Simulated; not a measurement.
# BCBr2H3, B3LYP: a self-consistent calculation at fixed positions

Program: an electronic-structure code (development build), plane waves with its own PAW datasets. The system is an isolated atom, molecule or cluster in a periodic box.

## Input

Lengths are in Å, energies in eV and positions fractional. Keys for the starting density, mixing and convergence are left out.

```yaml
crystal:
  lattice:
    - [14.689602, 0.0, 0.0]
    - [0.0, 13.235505, 0.0]
    - [0.0, 0.0, 14.726685]
  atoms:
    - { symbol: B, position: [0.544203659, 0.478833733, 0.496708697] }
    - { symbol: C, position: [0.441514983, 0.511270988, 0.484273162] }
    - { symbol: Br, position: [0.592374218, 0.457294845, 0.614461888] }
    - { symbol: Br, position: [0.613488626, 0.42897483, 0.385538112] }
    - { symbol: H, position: [0.386511374, 0.463039783, 0.461332193] }
    - { symbol: H, position: [0.450143736, 0.57102517, 0.435709773] }
    - { symbol: H, position: [0.425196197, 0.558657376, 0.542177639] }
kpoints:
  mp_grid: { grid: [1, 1, 1], shift: [0, 0, 0] }
magnetization:
  spin_polarized: false
scf:
  occupations: { method: fermi_dirac }
hamiltonian:
  pseudopotentials: { kind: paw }
  xc: b3lyp
basis:
  ecutwfc: 420
```

## Result

- Free energy: -6047.3682 eV per cell, -863.9097 eV per atom (its zero depends on the PAW datasets)
- Valence electrons: 24
- k-points at the start of the run: 1
- Spin: not polarised

Electrons near each atom are the smooth valence density's integral over a sphere (radii in Å: B 1.15, C 1.06, Br 1.40, H 0.66). The spheres may overlap, only waves up to 11 Å⁻¹ are summed, and the values aren't ionic charges.

| Atom | Electrons |
|---|---|
| B 1 | 3.06 |
| C 2 | 4.62 |
| Br 3 | 6.20 |
| Br 4 | 6.10 |
| H 5 | 0.86 |
| H 6 | 0.90 |
| H 7 | 0.88 |

Long-wave Fourier components of the smooth valence density, as its integral over the cell times exp(-iG·r), in electrons:

| h k l | d, Å | Re | Im |
|---|---|---|---|
| 0 0 1 | 14.727 | -19.7 | -0.84 |
| 1 0 0 | 14.690 | -19.7 | 6.19 |
| 0 1 0 | 13.236 | -21.9 | -4.27 |
| 1 0 1 | 10.400 | 16.5 | -3.64 |
| 1 0 -1 | 10.400 | 16.1 | -4.44 |
| 0 1 1 | 9.844 | 17.4 | 3.56 |
| 0 1 -1 | 9.844 | 18.7 | 2.51 |
| 1 1 0 | 9.833 | 21.2 | -2.21 |
| 1 -1 0 | 9.833 | 14.9 | -8.50 |
| 1 1 1 | 8.178 | -17.0 | 0.50 |
| 1 1 -1 | 8.178 | -17.8 | 1.99 |
| 1 -1 1 | 8.178 | -13.1 | 6.04 |
| 1 -1 -1 | 8.178 | -12.2 | 5.30 |
| 0 0 2 | 7.363 | 9.92 | 1.47 |

This state isn't known to be the ground state.
